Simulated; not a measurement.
# Hf4PtSi4, r2SCAN: a self-consistent calculation at fixed positions

Program: an electronic-structure code (development build), plane waves with its own PAW datasets. The cell is a known structure type with other elements put in, at an estimated volume. It was generated, and needn't be a real material.

## Input

Lengths are in Å, energies in eV and positions fractional. Keys for the starting density, mixing and convergence are left out.

```yaml
crystal:
  lattice:
    - [0.0, 3.7313, 0.0]
    - [4.823335, -1.86565, 0.0]
    - [-1.890835, 1.86565, -8.095651]
  atoms:
    - { symbol: Hf, position: [0.10824, 0.83548, 0.619] }
    - { symbol: Hf, position: [0.89176, 0.16452, 0.381] }
    - { symbol: Hf, position: [0.75394, 0.34985, 0.84197] }
    - { symbol: Hf, position: [0.24606, 0.65015, 0.15803] }
    - { symbol: Pt, position: [0.0, 0.0, 0.0] }
    - { symbol: Si, position: [0.384, 0.3815, 0.6135] }
    - { symbol: Si, position: [0.616, 0.6185, 0.3865] }
    - { symbol: Si, position: [0.4622, 0.7747, 0.8503] }
    - { symbol: Si, position: [0.5378, 0.2253, 0.1497] }
kpoints:
  mp_grid: { grid: [5, 4, 3], shift: [0.5, 0.5, 0.0] }
magnetization:
  spin_polarized: false
scf:
  occupations: { method: fermi_dirac }
  lower_state_search: "off"
hamiltonian:
  pseudopotentials: { kind: paw }
  xc: r2scan
basis:
  ecutwfc: 500
```

## Result

- Free energy: -78033.7105 eV per cell, -8670.4123 eV per atom (its zero depends on the PAW datasets)
- Energy extrapolated to zero smearing: -78033.6521 eV per cell
- Valence electrons: 138
- k-points at the start of the run: 30
- Spin: not polarised

Electrons near each atom are the smooth valence density's integral over a sphere (radii in Å: Hf 1.40, Pt 1.40, Si 1.40). The spheres may overlap, only waves up to 11 Å⁻¹ are summed, and the values aren't ionic charges.

| Atom | Electrons |
|---|---|
| Hf 1 | 24.11 |
| Hf 2 | 24.11 |
| Hf 3 | 24.09 |
| Hf 4 | 24.09 |
| Pt 5 | 17.50 |
| Si 6 | 3.88 |
| Si 7 | 3.88 |
| Si 8 | 4.11 |
| Si 9 | 4.11 |

Long-wave Fourier components of the smooth valence density, as its integral over the cell times exp(-iG·r), in electrons:

| h k l | d, Å | Re | Im |
|---|---|---|---|
| 0 0 1 | 8.096 | 6.44 | 0.00 |
| 0 1 0 | 4.697 | 8.43 | 0.00 |
| 0 1 -1 | 4.535 | -15.0 | 0.00 |
| 0 0 2 | 4.048 | -0.62 | 0.00 |
| 0 1 1 | 3.713 | -9.87 | 0.00 |
| 0 1 -2 | 3.483 | -33.5 | 0.00 |
| 1 0 0 | 3.451 | 37.3 | 0.00 |
| 1 -1 1 | 3.451 | 37.3 | 0.00 |
| 1 0 1 | 3.334 | -22.2 | 0.00 |
| 1 -1 0 | 3.334 | -22.2 | 0.00 |
| 1 0 -1 | 3.036 | 4.39 | 0.00 |
| 1 -1 2 | 3.036 | 4.38 | 0.00 |
| 1 0 2 | 2.812 | -39.8 | 0.00 |
| 1 -1 -1 | 2.812 | -39.8 | 0.00 |

This state isn't known to be the ground state.
